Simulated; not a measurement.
# La2Ga2O6, PBEsol with spin-orbit coupling: a self-consistent calculation at fixed positions

Program: an electronic-structure code (development build), plane waves with its own PAW datasets. The cell is a known structure type with other elements put in, at an estimated volume. It was generated, and needn't be a real material.

## Input

Lengths are in Å, energies in eV and positions fractional. Keys for the starting density, mixing and convergence are left out.

```yaml
crystal:
  lattice:
    - [5.649778, 0.0, 0.0]
    - [-2.824889, 4.892852, 0.0]
    - [0.0, -3.261897, 6.171787]
  atoms:
    - { symbol: La, position: [0.0, 0.0, 0.0] }
    - { symbol: La, position: [0.5, 0.0, 0.5] }
    - { symbol: Ga, position: [0.25, 0.5, 0.75] }
    - { symbol: Ga, position: [0.75, 0.5, 0.25] }
    - { symbol: O, position: [0.5195, 0.5, 0.75] }
    - { symbol: O, position: [0.25, 0.7695, 0.75] }
    - { symbol: O, position: [0.9805, 0.2305, 0.75] }
    - { symbol: O, position: [0.4805, 0.5, 0.25] }
    - { symbol: O, position: [0.75, 0.2305, 0.25] }
    - { symbol: O, position: [0.0195, 0.7695, 0.25] }
kpoints:
  mp_grid: { grid: [4, 4, 3], shift: [0.0, 0.0, 0.0] }
magnetization:
  noncollinear: true
  spin_orbit: true
scf:
  occupations: { method: cold, width: 0.0164 }
hamiltonian:
  pseudopotentials: { kind: paw_fr }
  xc: pbesol
basis:
  ecutwfc: 420
```

## Result

- Free energy: -23185.0997 eV per cell, -2318.5100 eV per atom (its zero depends on the PAW datasets)
- Energy extrapolated to zero smearing: -23185.0997 eV per cell
- Valence electrons: 84
- k-points at the start of the run: 48 (the crystal's symmetry wasn't imposed)
- Spin: spinor wavefunctions, with every site's spin moment under 0.01 μB

Electrons near each atom are the smooth valence density's integral over a sphere (radii in Å: La 1.40, Ga 1.40, O 0.95). The spheres may overlap, only waves up to 11 Å⁻¹ are summed, and the values aren't ionic charges.

| Atom | Electrons |
|---|---|
| La 1 | 8.04 |
| La 2 | 8.04 |
| Ga 3 | 16.59 |
| Ga 4 | 16.59 |
| O 5 | 5.91 |
| O 6 | 5.91 |
| O 7 | 5.91 |
| O 8 | 5.91 |
| O 9 | 5.91 |
| O 10 | 5.91 |

Long-wave Fourier components of the smooth valence density, as its integral over the cell times exp(-iG·r), in electrons:

| h k l | d, Å | Re | Im |
|---|---|---|---|
| 0 1 0 | 4.326 | -16.4 | 0.00 |
| 1 0 -1 | 4.326 | -16.4 | 0.00 |
| 1 -1 1 | 4.326 | -16.4 | 0.00 |
| 1 0 1 | 3.362 | 35.8 | 0.00 |
| 1 -1 -1 | 3.362 | 35.8 | 0.00 |
| 0 1 -2 | 3.362 | 35.8 | 0.00 |
| 0 0 2 | 3.086 | -38.0 | 0.00 |
| 1 1 -1 | 2.825 | 13.9 | 0.00 |
| 1 -2 1 | 2.825 | 13.9 | 0.00 |
| 2 -1 0 | 2.825 | 13.9 | 0.00 |
| 1 1 0 | 2.569 | 18.2 | 0.00 |
| 1 -2 0 | 2.569 | -18.2 | 0.00 |
| 2 -1 1 | 2.569 | -18.2 | 0.00 |
| 2 -1 -1 | 2.569 | 18.2 | 0.00 |

This state isn't known to be the ground state.
